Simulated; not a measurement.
# B2Na2P4K4, PBE: a self-consistent calculation at fixed positions

Program: an electronic-structure code (development build), plane waves with its own PAW datasets. The cell matches entry 8103457 of the Crystallography Open Database, at 1.008 times its volume per atom.

## Input

Lengths are in Å, energies in eV and positions fractional. Keys for the starting density, mixing and convergence are left out.

```yaml
crystal:
  lattice:
    - [0.0, 5.016674, 0.0]
    - [6.29774, -2.508337, 0.0]
    - [-0.063943, 2.508337, -10.399438]
  atoms:
    - { symbol: B, position: [0.5, 0.0, 0.0] }
    - { symbol: Na, position: [0.29713, 0.46063, 0.86637] }
    - { symbol: Na, position: [0.70287, 0.53937, 0.13363] }
    - { symbol: P, position: [0.46684, 0.30779, 0.37411] }
    - { symbol: P, position: [0.53316, 0.69221, 0.62589] }
    - { symbol: K, position: [0.01732, 0.8547, 0.82006] }
    - { symbol: K, position: [0.98268, 0.1453, 0.17994] }
    - { symbol: B, position: [0.5, 0.5, 0.5] }
    - { symbol: P, position: [0.33593, 0.76023, 0.08837] }
    - { symbol: P, position: [0.66407, 0.23977, 0.91163] }
    - { symbol: K, position: [0.17723, 0.7629, 0.40844] }
    - { symbol: K, position: [0.82277, 0.2371, 0.59156] }
kpoints:
  mp_grid: { grid: [4, 3, 2], shift: [0.5, 0.0, 0.5] }
magnetization:
  spin_polarized: false
scf:
  occupations: { method: fermi_dirac, width: 0.0731 }
  lower_state_search: "off"
hamiltonian:
  pseudopotentials: { kind: paw }
  xc: pbe
basis:
  ecutwfc: 420
```

## Result

- Free energy: -12463.4637 eV per cell, -1038.6220 eV per atom (its zero depends on the PAW datasets)
- Energy extrapolated to zero smearing: -12463.4637 eV per cell
- Valence electrons: 80
- k-points at the start of the run: 12
- Spin: not polarised

Electrons near each atom are the smooth valence density's integral over a sphere (radii in Å: B 1.15, Na 1.40, P 1.39, K 1.40). The spheres may overlap, only waves up to 11 Å⁻¹ are summed, and the values aren't ionic charges.

| Atom | Electrons |
|---|---|
| B 1 | 3.06 |
| Na 2 | 8.29 |
| Na 3 | 8.29 |
| P 4 | 4.69 |
| P 5 | 4.69 |
| K 6 | 7.82 |
| K 7 | 7.82 |
| B 8 | 3.07 |
| P 9 | 4.71 |
| P 10 | 4.71 |
| K 11 | 7.83 |
| K 12 | 7.83 |

Long-wave Fourier components of the smooth valence density, as the integral over the cell of the density times exp(-iG·r), in electrons:

| h k l | d, Å | Re | Im |
|---|---|---|---|
| 0 0 1 | 10.399 | 5.95 | 0.00 |
| 0 1 0 | 6.298 | -7.83 | 0.00 |
| 0 1 -1 | 5.402 | 0.35 | 0.00 |
| 0 1 1 | 5.372 | -1.13 | 0.00 |
| 0 0 2 | 5.200 | 3.04 | 0.00 |
| 1 0 0 | 4.550 | 0.22 | 0.00 |
| 1 -1 1 | 4.550 | 0.22 | 0.00 |
| 1 0 1 | 4.546 | 0.94 | 0.00 |
| 1 -1 0 | 4.546 | 0.94 | 0.00 |
| 0 1 -2 | 4.022 | 1.64 | 0.00 |
| 0 1 2 | 3.998 | -7.02 | 0.00 |
| 1 0 -1 | 3.872 | -2.91 | 0.00 |
| 1 -1 2 | 3.872 | -2.91 | 0.00 |
| 1 0 2 | 3.864 | 11.8 | 0.00 |

This state isn't known to be the ground state.
